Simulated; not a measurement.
# F4P2N2, PBE: a self-consistent calculation at fixed positions

Program: an electronic-structure code (development build), plane waves with its own PAW datasets. The cell matches entry 4344111 of the Crystallography Open Database, at 1.006 times its volume per atom.

## Input

Lengths are in Å, energies in eV and positions fractional. Keys for the starting density, mixing and convergence are left out.

```yaml
crystal:
  lattice:
    - [4.353238, 2.6951, 0.0]
    - [4.353238, -2.6951, 0.0]
    - [0.0, 0.0, -4.869214]
  atoms:
    - { symbol: F, position: [0.424, 0.826, 0.932] }
    - { symbol: F, position: [0.576, 0.174, 0.432] }
    - { symbol: F, position: [0.174, 0.576, 0.932] }
    - { symbol: F, position: [0.826, 0.424, 0.432] }
    - { symbol: P, position: [0.129, 0.871, 0.0] }
    - { symbol: P, position: [0.871, 0.129, 0.5] }
    - { symbol: "N", position: [0.915, 0.085, 0.797] }
    - { symbol: "N", position: [0.085, 0.915, 0.297] }
kpoints:
  mp_grid: { grid: [4, 4, 4], shift: [0.0, 0.0, 0.5] }
magnetization:
  spin_polarized: false
scf:
  occupations: { method: fermi_dirac, width: 0.0741 }
  lower_state_search: "off"
hamiltonian:
  pseudopotentials: { kind: paw }
  xc: pbe
basis:
  ecutwfc: 420
```

## Result

- Free energy: -5513.9934 eV per cell, -689.2492 eV per atom (its zero depends on the PAW datasets)
- Energy extrapolated to zero smearing: -5513.9934 eV per cell
- Valence electrons: 48
- k-points at the start of the run: 14
- Spin: not polarised

Electrons near each atom are the smooth valence density's integral over a sphere (radii in Å: F 0.96, P 1.39, N 1.02). The spheres may overlap, only waves up to 11 Å⁻¹ are summed, and the values aren't ionic charges.

| Atom | Electrons |
|---|---|
| F 1 | 6.93 |
| F 2 | 6.93 |
| F 3 | 6.93 |
| F 4 | 6.93 |
| P 5 | 11.17 |
| P 6 | 11.17 |
| N 7 | 5.68 |
| N 8 | 5.68 |

Long-wave Fourier components of the smooth valence density, as its integral over the cell times exp(-iG·r), in electrons:

| h k l | d, Å | Re | Im |
|---|---|---|---|
| 0 1 0 | 4.583 | 6.17 | 0.00 |
| 1 0 0 | 4.583 | 6.17 | 0.00 |
| 1 1 0 | 4.353 | 14.1 | 0.00 |
| 0 1 1 | 3.337 | -2.58 | 15.5 |
| 0 1 -1 | 3.337 | 2.58 | 15.5 |
| 1 0 1 | 3.337 | 2.58 | -15.5 |
| 1 0 -1 | 3.337 | -2.58 | -15.5 |
| 1 -1 0 | 2.695 | -13.6 | 0.00 |
| 1 2 0 | 2.555 | 11.1 | 0.00 |
| 2 1 0 | 2.555 | 11.1 | 0.00 |
| 0 0 2 | 2.435 | 9.25 | 17.6 |
| 1 -1 1 | 2.358 | -9.16 | 9.54 |
| 1 -1 -1 | 2.358 | 9.16 | 9.54 |
| 0 2 0 | 2.292 | 2.72 | 0.00 |

This state isn't known to be the ground state.
